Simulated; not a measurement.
# Co5N10C10S10, r2SCAN: a self-consistent calculation at fixed positions

Program: an electronic-structure code (development build), plane waves with its own PAW datasets. The cell is a slab in vacuum. It was generated, and needn't be a real material.

## Input

Lengths are in Å, energies in eV and positions fractional. Keys for the starting density, mixing and convergence are left out.

```yaml
crystal:
  lattice:
    - [6.167153, 0.0, 0.0]
    - [1.474912, -5.465722, 0.0]
    - [0.0, 0.0, 34.16318696]
  atoms:
    - { symbol: Co, position: [0.037537, 0.780257, 0.33824839] }
    - { symbol: Co, position: [0.096675, 0.538739, 0.44123208] }
    - { symbol: Co, position: [0.164314, 0.30923, 0.54507749] }
    - { symbol: Co, position: [0.214611, 0.0658, 0.64709336] }
    - { symbol: Co, position: [0.266049, 0.828549, 0.75119417] }
    - { symbol: "N", position: [0.876541, 0.538243, 0.32367881] }
    - { symbol: "N", position: [0.928, 0.293085, 0.42696793] }
    - { symbol: "N", position: [0.985199, 0.059834, 0.529844] }
    - { symbol: "N", position: [0.036151, 0.825871, 0.63066544] }
    - { symbol: "N", position: [0.095668, 0.594328, 0.73484205] }
    - { symbol: "N", position: [0.174103, 0.255775, 0.24880583] }
    - { symbol: "N", position: [0.231804, 0.01961, 0.35332651] }
    - { symbol: "N", position: [0.292056, 0.78481, 0.45581682] }
    - { symbol: "N", position: [0.338013, 0.552662, 0.55952656] }
    - { symbol: "N", position: [0.398822, 0.304387, 0.66042683] }
    - { symbol: C, position: [0.822325, 0.357541, 0.31134195] }
    - { symbol: C, position: [0.878958, 0.120992, 0.41582853] }
    - { symbol: C, position: [0.941266, 0.885453, 0.52025903] }
    - { symbol: C, position: [0.990552, 0.641196, 0.62203313] }
    - { symbol: C, position: [0.042874, 0.410695, 0.72683802] }
    - { symbol: C, position: [0.223566, 0.437868, 0.25968072] }
    - { symbol: C, position: [0.282735, 0.199639, 0.36304714] }
    - { symbol: C, position: [0.347692, 0.96291, 0.4637208] }
    - { symbol: C, position: [0.387188, 0.725442, 0.5691896] }
    - { symbol: C, position: [0.443954, 0.494576, 0.67176782] }
    - { symbol: S, position: [0.768042, 0.112028, 0.29976753] }
    - { symbol: S, position: [0.817883, 0.874759, 0.40309834] }
    - { symbol: S, position: [0.880442, 0.633794, 0.50505509] }
    - { symbol: S, position: [0.939768, 0.405119, 0.60758936] }
    - { symbol: S, position: [0.995407, 0.158417, 0.71208806] }
    - { symbol: S, position: [0.286003, 0.668829, 0.27177657] }
    - { symbol: S, position: [0.344288, 0.448056, 0.37622752] }
    - { symbol: S, position: [0.381612, 0.21202, 0.47943631] }
    - { symbol: S, position: [0.447844, 0.972458, 0.58227903] }
    - { symbol: S, position: [0.497407, 0.744735, 0.68549994] }
kpoints:
  mp_grid: { grid: [3, 4, 1], shift: [0.0, 0.5, 0.0] }
magnetization:
  spin_polarized: false
scf:
  occupations: { method: fermi_dirac }
  lower_state_search: "off"
hamiltonian:
  pseudopotentials: { kind: paw }
  xc: r2scan
efield:
  axis: 3
  dipole_correction: true
basis:
  ecutwfc: 500
```

## Result

- Free energy: -41064.4440 eV per cell, -1173.2698 eV per atom (its zero depends on the PAW datasets)
- Energy extrapolated to zero smearing: -41064.0278 eV per cell
- Valence electrons: 235
- k-points at the start of the run: 6
- Spin: not polarised

Electrons near each atom are the smooth valence density's integral over a sphere (radii in Å: Co 1.39, N 1.02, C 1.06, S 1.32). The spheres may overlap, only waves up to 11 Å⁻¹ are summed, and the values aren't ionic charges.

| Atom | Electrons |
|---|---|
| Co 1 | 16.37 |
| Co 2 | 16.36 |
| Co 3 | 16.42 |
| Co 4 | 16.42 |
| Co 5 | 16.17 |
| N 6 | 5.22 |
| N 7 | 5.37 |
| N 8 | 5.40 |
| N 9 | 5.29 |
| N 10 | 5.28 |
| N 11 | 5.13 |
| N 12 | 5.26 |
| N 13 | 5.29 |
| N 14 | 5.40 |
| N 15 | 5.16 |
| C 16 | 4.73 |
| C 17 | 4.96 |
| C 18 | 4.96 |
| C 19 | 4.97 |
| C 20 | 4.79 |
| C 21 | 4.96 |
| C 22 | 4.81 |
| C 23 | 4.93 |
| C 24 | 5.00 |
| C 25 | 4.63 |
| S 26 | 5.73 |
| S 27 | 5.73 |
| S 28 | 5.63 |
| S 29 | 5.88 |
| S 30 | 5.70 |
| S 31 | 5.78 |
| S 32 | 5.65 |
| S 33 | 5.79 |
| S 34 | 5.72 |
| S 35 | 5.71 |

Long-wave Fourier components of the smooth valence density, as its integral over the cell times exp(-iG·r), in electrons:

| h k l | d, Å | Re | Im |
|---|---|---|---|
| 0 0 1 | 34.163 | -143 | 10.3 |
| 0 0 2 | 17.082 | -6.55 | 0.66 |
| 0 0 3 | 11.388 | 42.6 | -9.86 |
| 0 0 4 | 8.541 | 5.27 | -2.48 |
| 0 0 5 | 6.833 | -17.4 | 11.0 |
| 1 0 0 | 5.954 | 57.6 | -79.8 |
| 1 0 1 | 5.866 | -12.9 | 28.2 |
| 1 0 -1 | 5.866 | -63.6 | 56.9 |
| 0 0 6 | 5.694 | -5.69 | 4.10 |
| 1 0 2 | 5.622 | -13.7 | 26.9 |
| 1 0 -2 | 5.622 | 22.1 | -9.38 |
| 0 1 0 | 5.466 | -3.20 | 8.18 |
| 0 1 1 | 5.397 | 1.18 | 16.4 |
| 0 1 -1 | 5.397 | 8.80 | -10.4 |

This state isn't known to be the ground state.
